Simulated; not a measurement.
# Ge2Co, a composed functional: a self-consistent calculation at fixed positions

Program: an electronic-structure code (development build), plane waves with its own PAW datasets. The cell is a known structure type with other elements put in, at an estimated volume. It was generated, and needn't be a real material.

## Input

Lengths are in Å, energies in eV and positions fractional. Keys for the starting density, mixing and convergence are left out.

```yaml
crystal:
  lattice:
    - [0.0, 3.231013, 0.0]
    - [3.231013, 0.0, 0.0]
    - [1.615507, 1.615507, -3.986214]
  atoms:
    - { symbol: Ge, position: [0.3333, 0.3333, 0.3334] }
    - { symbol: Ge, position: [0.6667, 0.6667, 0.6666] }
    - { symbol: Co, position: [0.0, 0.0, 0.0] }
kpoints:
  mp_grid: { grid: [4, 4, 3], shift: [0, 0, 0] }
magnetization:
  spin_polarized: false
scf:
  occupations: { method: fermi_dirac }
hamiltonian:
  pseudopotentials: { kind: paw }
  xc:
    exchange: hjs_pbesol
    correlation: pbesol
    exx: { coeff: 0.321, omega: 0.273 }
basis:
  ecutwfc: 420
```

## Result

The hybrid ran on the mesh above. Its free energy and density were then corrected to a 6×6×5 mesh, by adding the change that a PBEsol run showed between the two meshes.

- Free energy: -13640.6928 eV per cell, -4546.8976 eV per atom (its zero depends on the PAW datasets)
- Valence electrons: 45
- k-points at the start of the run: 17
- Spin: not polarised

Electrons near each atom are the smooth valence density's integral over a sphere (radii in Å: Ge 1.40, Co 1.39). The spheres may overlap, only waves up to 11 Å⁻¹ are summed, and the values aren't ionic charges.

| Atom | Electrons |
|---|---|
| Ge 1 | 13.22 |
| Ge 2 | 13.22 |
| Co 3 | 16.93 |

Long-wave Fourier components of the smooth valence density, as its integral over the cell times exp(-iG·r), in electrons:

| h k l | d, Å | Re | Im |
|---|---|---|---|
| 0 0 1 | 3.986 | 3.21 | 0.00 |
| 0 1 0 | 2.994 | 3.06 | 0.00 |
| 0 1 1 | 2.994 | 3.07 | 0.00 |
| 1 0 0 | 2.994 | 3.06 | 0.00 |
| 1 0 1 | 2.994 | 3.07 | 0.00 |
| 1 1 1 | 2.285 | 26.8 | 0.00 |
| 1 -1 0 | 2.285 | 26.8 | 0.00 |
| 0 1 2 | 2.052 | 24.7 | 0.00 |
| 0 1 -1 | 2.052 | 24.7 | 0.00 |
| 1 0 2 | 2.052 | 24.7 | 0.00 |
| 1 0 -1 | 2.052 | 24.7 | 0.00 |
| 0 0 2 | 1.993 | 2.31 | 0.00 |
| 1 1 0 | 1.982 | 2.24 | 0.00 |
| 1 1 2 | 1.982 | 2.24 | 0.00 |

This state isn't known to be the ground state.
